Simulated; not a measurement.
# Na5SCoO2, PBEsol: a self-consistent calculation at fixed positions

Program: an electronic-structure code (development build), plane waves with its own PAW datasets. The cell is strained, with displaced atoms. It was generated, and needn't be a real material.

## Input

Lengths are in Å, energies in eV and positions fractional. Keys for the starting density, mixing and convergence are left out.

```yaml
crystal:
  lattice:
    - [4.677865, 0.052731, 0.01864]
    - [0.052731, 4.63087, 0.025364]
    - [0.032659, 0.044439, 8.333107]
  atoms:
    - { symbol: Na, position: [0.002222, 0.010364, 0.504471] }
    - { symbol: S, position: [0.509742, 0.523276, 0.505517] }
    - { symbol: Na, position: [0.996397, 0.519662, 0.250591] }
    - { symbol: Na, position: [0.48099, 0.995372, 0.257155] }
    - { symbol: Na, position: [0.028516, 0.488391, 0.746965] }
    - { symbol: Na, position: [0.49335, 0.00686, 0.734219] }
    - { symbol: Co, position: [0.984095, 0.028113, 0.997616], spin: 3.0 }
    - { symbol: O, position: [0.003445, 0.01873, 0.221026] }
    - { symbol: O, position: [0.999468, 0.995562, 0.787513] }
kpoints:
  mp_grid: { grid: [4, 4, 2], shift: [0.5, 0.0, 0.5] }
magnetization:
  spin_polarized: true
scf:
  occupations: { method: gaussian, width: 0.0431 }
hamiltonian:
  pseudopotentials: { kind: paw }
  xc: pbesol
basis:
  ecutwfc: 420
```

## Result

- Free energy: -14483.0254 eV per cell, -1609.2250 eV per atom (its zero depends on the PAW datasets)
- Energy extrapolated to zero smearing: -14483.0254 eV per cell
- Valence electrons: 80
- k-points at the start of the run: 16
- Spin: collinear
- Total spin moment of the cell: about 2.0 μB

Electrons near each atom are the smooth valence density's integral over a sphere (radii in Å: Na 1.40, S 1.32, Co 1.39, O 0.95). The spheres may overlap, only waves up to 11 Å⁻¹ are summed, and the values aren't ionic charges. The spin moments are the program's own, from other spheres that don't overlap.

| Atom | Electrons | Spin moment, μB |
|---|---|---|
| Na 1 | 8.31 | 0.00 |
| S 2 | 5.20 | 0.00 |
| Na 3 | 8.35 | 0.00 |
| Na 4 | 8.34 | 0.00 |
| Na 5 | 8.34 | 0.00 |
| Na 6 | 8.33 | 0.00 |
| Co 7 | 17.05 | 1.64 |
| O 8 | 5.61 | 0.12 |
| O 9 | 5.65 | 0.14 |

Long-wave Fourier components of the smooth valence density, as its integral over the cell times exp(-iG·r), in electrons:

| h k l | d, Å | Re | Im |
|---|---|---|---|
| 0 0 1 | 8.333 | 3.27 | 0.56 |
| 1 0 0 | 4.677 | 28.8 | -0.86 |
| 0 1 0 | 4.630 | 28.7 | -2.66 |
| 0 0 2 | 4.166 | -13.4 | -0.76 |
| 1 0 1 | 4.092 | 14.7 | 1.42 |
| 0 1 1 | 4.066 | 13.1 | -2.52 |
| 1 0 -1 | 4.065 | 13.1 | 1.30 |
| 0 1 -1 | 4.029 | 10.6 | -2.83 |
| 1 1 0 | 3.328 | 5.07 | -2.31 |
| 1 -1 0 | 3.254 | 4.67 | 3.99 |
| 1 0 2 | 3.123 | 7.82 | 4.76 |
| 0 1 2 | 3.114 | 7.79 | -1.99 |
| 1 1 1 | 3.105 | 4.39 | 0.50 |
| 1 0 -2 | 3.099 | 8.07 | 2.37 |

This state isn't known to be the ground state.
